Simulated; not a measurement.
# EuSi2Mn2, PBE: a self-consistent calculation at fixed positions

Program: an electronic-structure code (development build), plane waves with its own PAW datasets. The cell is a known structure type with other elements put in, then strained and with its atoms displaced. It was generated, and needn't be a real material.

## Input

Lengths are in Å, energies in eV and positions fractional. Keys for the starting density, mixing and convergence are left out.

```yaml
crystal:
  lattice:
    - [-0.01622, 3.938022, 0.013044]
    - [3.934774, -0.01622, 0.015843]
    - [1.938153, 1.943509, -5.147986]
  atoms:
    - { symbol: Eu, position: [0.993191, 0.045727, 0.993194] }
    - { symbol: Si, position: [0.388015, 0.365586, 0.216218] }
    - { symbol: Si, position: [0.696463, 0.620178, 0.725884] }
    - { symbol: Mn, position: [0.733565, 0.168005, 0.518948] }
    - { symbol: Mn, position: [0.277812, 0.806706, 0.506398] }
kpoints:
  mp_grid: { grid: [5, 5, 4], shift: [0.5, 0.5, 0.0] }
magnetization:
  spin_polarized: false
scf:
  occupations: { method: fermi_dirac }
  lower_state_search: "off"
hamiltonian:
  pseudopotentials: { kind: paw }
  xc: pbe
basis:
  ecutwfc: 420
```

## Result

- Free energy: -17830.4582 eV per cell, -3566.0916 eV per atom (its zero depends on the PAW datasets)
- Energy extrapolated to zero smearing: -17830.0111 eV per cell
- Valence electrons: 55
- k-points at the start of the run: 51
- Spin: not polarised

Electrons near each atom are the smooth valence density's integral over a sphere (radii in Å: Eu 1.40, Si 1.40, Mn 1.40). The spheres may overlap, only waves up to 11 Å⁻¹ are summed, and the values aren't ionic charges.

| Atom | Electrons |
|---|---|
| Eu 1 | 14.85 |
| Si 2 | 3.64 |
| Si 3 | 4.13 |
| Mn 4 | 15.03 |
| Mn 5 | 15.03 |

Long-wave Fourier components of the smooth valence density, as its integral over the cell times exp(-iG·r), in electrons:

| h k l | d, Å | Re | Im |
|---|---|---|---|
| 0 0 1 | 5.162 | -12.4 | 2.72 |
| 1 0 0 | 3.688 | 6.20 | 1.16 |
| 0 1 0 | 3.687 | 18.3 | -2.56 |
| 1 0 1 | 3.671 | 10.6 | 0.96 |
| 0 1 1 | 3.667 | -0.59 | -3.37 |
| 1 -1 0 | 2.795 | -8.82 | 4.55 |
| 1 1 1 | 2.772 | -6.64 | -1.26 |
| 0 1 -1 | 2.601 | 0.20 | -4.23 |
| 1 0 -1 | 2.600 | 12.6 | -0.34 |
| 1 0 2 | 2.583 | 7.72 | 1.32 |
| 0 0 2 | 2.581 | 25.3 | -2.80 |
| 0 1 2 | 2.580 | 15.4 | -1.85 |
| 1 -1 1 | 2.459 | 24.0 | -0.48 |
| 1 -1 -1 | 2.457 | 24.7 | 1.65 |

This state isn't known to be the ground state.
